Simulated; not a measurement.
# BaFeNi3, PBE +U: a self-consistent calculation at fixed positions

Program: an electronic-structure code (development build), plane waves with its own PAW datasets. The cell is a known structure type with other elements put in, at an estimated volume. It was generated, and needn't be a real material.

## Input

Lengths are in Å, energies in eV and positions fractional. Keys for the starting density, mixing and convergence are left out.

```yaml
crystal:
  lattice:
    - [-4.10259699, 0.0, 0.0]
    - [0.0, -2.92240269, 2.93239914]
    - [0.0, 2.92240269, 2.93239914]
  atoms:
    - { symbol: Ba, position: [0.0, 0.0, 0.0] }
    - { symbol: Fe, position: [0.5, 0.5143, 0.5143] }
    - { symbol: Ni, position: [0.0, 0.489, 0.489] }
    - { symbol: Ni, position: [0.5, 0.99223, 0.50443] }
    - { symbol: Ni, position: [0.5, 0.50443, 0.99223] }
kpoints:
  mp_grid: { grid: [5, 4, 4], shift: [0.5, 0.0, 0.0] }
magnetization:
  spin_polarized: false
scf:
  occupations: { method: fermi_dirac }
hamiltonian:
  pseudopotentials: { kind: paw }
  xc: pbe
  hubbard:
    projectors: all-electron-ortho-atomic
    sites: [{ species: Fe, l: d, u_eff: 2.45 }]
basis:
  ecutwfc: 420
```

## Result

- Free energy: -27941.7735 eV per cell, -5588.3547 eV per atom (its zero depends on the PAW datasets)
- Energy extrapolated to zero smearing: -27941.6671 eV per cell
- Valence electrons: 80
- k-points at the start of the run: 21
- Spin: not polarised

Electrons near each atom are the smooth valence density's integral over a sphere (radii in Å: Ba 1.40, Fe 1.40, Ni 1.38). The spheres may overlap, only waves up to 11 Å⁻¹ are summed, and the values aren't ionic charges.

| Atom | Electrons |
|---|---|
| Ba 1 | 7.66 |
| Fe 2 | 17.54 |
| Ni 3 | 18.18 |
| Ni 4 | 18.20 |
| Ni 5 | 18.20 |

Eigenvalues of the Hubbard occupation matrices (for one spin):

- Fe 2 3d: 0.63 0.65 0.66 0.84 0.85

Long-wave Fourier components of the smooth valence density, as its integral over the cell times exp(-iG·r), in electrons:

| h k l | d, Å | Re | Im |
|---|---|---|---|
| 0 0 1 | 4.140 | -23.1 | 1.31 |
| 0 1 0 | 4.140 | -23.1 | 1.31 |
| 1 0 0 | 4.103 | -23.1 | 0.00 |
| 0 1 1 | 2.932 | 0.83 | -0.75 |
| 0 1 -1 | 2.922 | 1.19 | 0.00 |
| 1 0 1 | 2.914 | 1.09 | -2.98 |
| 1 0 -1 | 2.914 | 1.09 | 2.98 |
| 1 1 0 | 2.914 | 1.09 | -2.98 |
| 1 -1 0 | 2.914 | 1.09 | 2.98 |
| 1 1 1 | 2.386 | 28.0 | 3.94 |
| 1 -1 -1 | 2.386 | 28.0 | -3.94 |
| 1 1 -1 | 2.380 | 27.8 | 0.00 |
| 1 -1 1 | 2.380 | 27.8 | 0.00 |
| 0 0 2 | 2.070 | 41.7 | 0.40 |

This state isn't known to be the ground state.
